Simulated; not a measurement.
# Ce2Si2O8, r2SCAN +U: a self-consistent calculation at fixed positions

Program: an electronic-structure code (development build), plane waves with its own PAW datasets. The cell matches entry 9012497 of the Crystallography Open Database, at 1.016 times its volume per atom.

## Input

Lengths are in Å, energies in eV and positions fractional. Keys for the starting density, mixing and convergence are left out.

```yaml
crystal:
  lattice:
    - [-3.49710887, 3.49710887, 3.11449005]
    - [3.49710887, -3.49710887, 3.11449005]
    - [3.49710887, 3.49710887, -3.11449005]
  atoms:
    - { symbol: Ce, position: [0.875, 0.125, 0.75] }
    - { symbol: Ce, position: [0.125, 0.875, 0.25] }
    - { symbol: Si, position: [0.375, 0.625, 0.75] }
    - { symbol: Si, position: [0.625, 0.375, 0.25] }
    - { symbol: O, position: [0.2691, 0.1989, 0.0702] }
    - { symbol: O, position: [0.1989, 0.6287, 0.9298] }
    - { symbol: O, position: [0.6287, 0.1989, 0.4298] }
    - { symbol: O, position: [0.1989, 0.2691, 0.5702] }
    - { symbol: O, position: [0.7309, 0.8011, 0.9298] }
    - { symbol: O, position: [0.8011, 0.7309, 0.4298] }
    - { symbol: O, position: [0.3713, 0.8011, 0.5702] }
    - { symbol: O, position: [0.8011, 0.3713, 0.0702] }
kpoints:
  mp_grid: { grid: [4, 4, 4], shift: [0.0, 0.0, 0.0] }
magnetization:
  spin_polarized: false
scf:
  occupations: { method: cold, width: 0.0973 }
hamiltonian:
  pseudopotentials: { kind: paw }
  xc: r2scan
  hubbard:
    projectors: all-electron-ortho-atomic
    sites: [{ species: Ce, l: f, u: 4.55, j: 0.56 }]
basis:
  ecutwfc: 500
```

## Result

- Free energy: -19022.5415 eV per cell, -1585.2118 eV per atom (its zero depends on the PAW datasets)
- Energy extrapolated to zero smearing: -19022.5415 eV per cell
- Valence electrons: 80
- k-points at the start of the run: 13
- Spin: not polarised

Electrons near each atom are the smooth valence density's integral over a sphere (radii in Å: Ce 1.40, Si 1.40, O 0.95). The spheres may overlap, only waves up to 11 Å⁻¹ are summed, and the values aren't ionic charges.

| Atom | Electrons |
|---|---|
| Ce 1 | 9.25 |
| Ce 2 | 9.25 |
| Si 3 | 6.56 |
| Si 4 | 6.56 |
| O 5 | 5.86 |
| O 6 | 5.86 |
| O 7 | 5.86 |
| O 8 | 5.86 |
| O 9 | 5.86 |
| O 10 | 5.86 |
| O 11 | 5.86 |
| O 12 | 5.86 |

Eigenvalues of the Hubbard occupation matrices (for one spin):

- Ce 1 4f: 0.02 0.03 0.05 0.05 0.05 0.06 0.06
- Ce 2 4f: 0.02 0.03 0.05 0.05 0.05 0.06 0.06

Long-wave Fourier components of the smooth valence density, as its integral over the cell times exp(-iG·r), in electrons:

| h k l | d, Å | Re | Im |
|---|---|---|---|
| 0 1 0 | 4.652 | 5.73 | 0.00 |
| 0 1 -1 | 4.652 | -5.73 | 0.00 |
| 1 0 0 | 4.652 | 5.73 | 0.00 |
| 1 0 -1 | 4.652 | 5.73 | 0.00 |
| 1 -1 1 | 3.497 | -20.8 | 0.00 |
| 1 -1 -1 | 3.497 | 20.8 | 0.00 |
| 0 1 1 | 2.795 | -6.04 | 0.00 |
| 0 1 -2 | 2.795 | 6.04 | 0.00 |
| 1 0 1 | 2.795 | 6.04 | 0.00 |
| 1 -2 1 | 2.795 | 6.04 | 0.00 |
| 1 0 -2 | 2.795 | 6.04 | 0.00 |
| 1 -2 0 | 2.795 | 6.04 | 0.00 |
| 2 -1 0 | 2.795 | 6.04 | 0.00 |
| 2 -1 -1 | 2.795 | -6.04 | 0.00 |

This state isn't known to be the ground state.
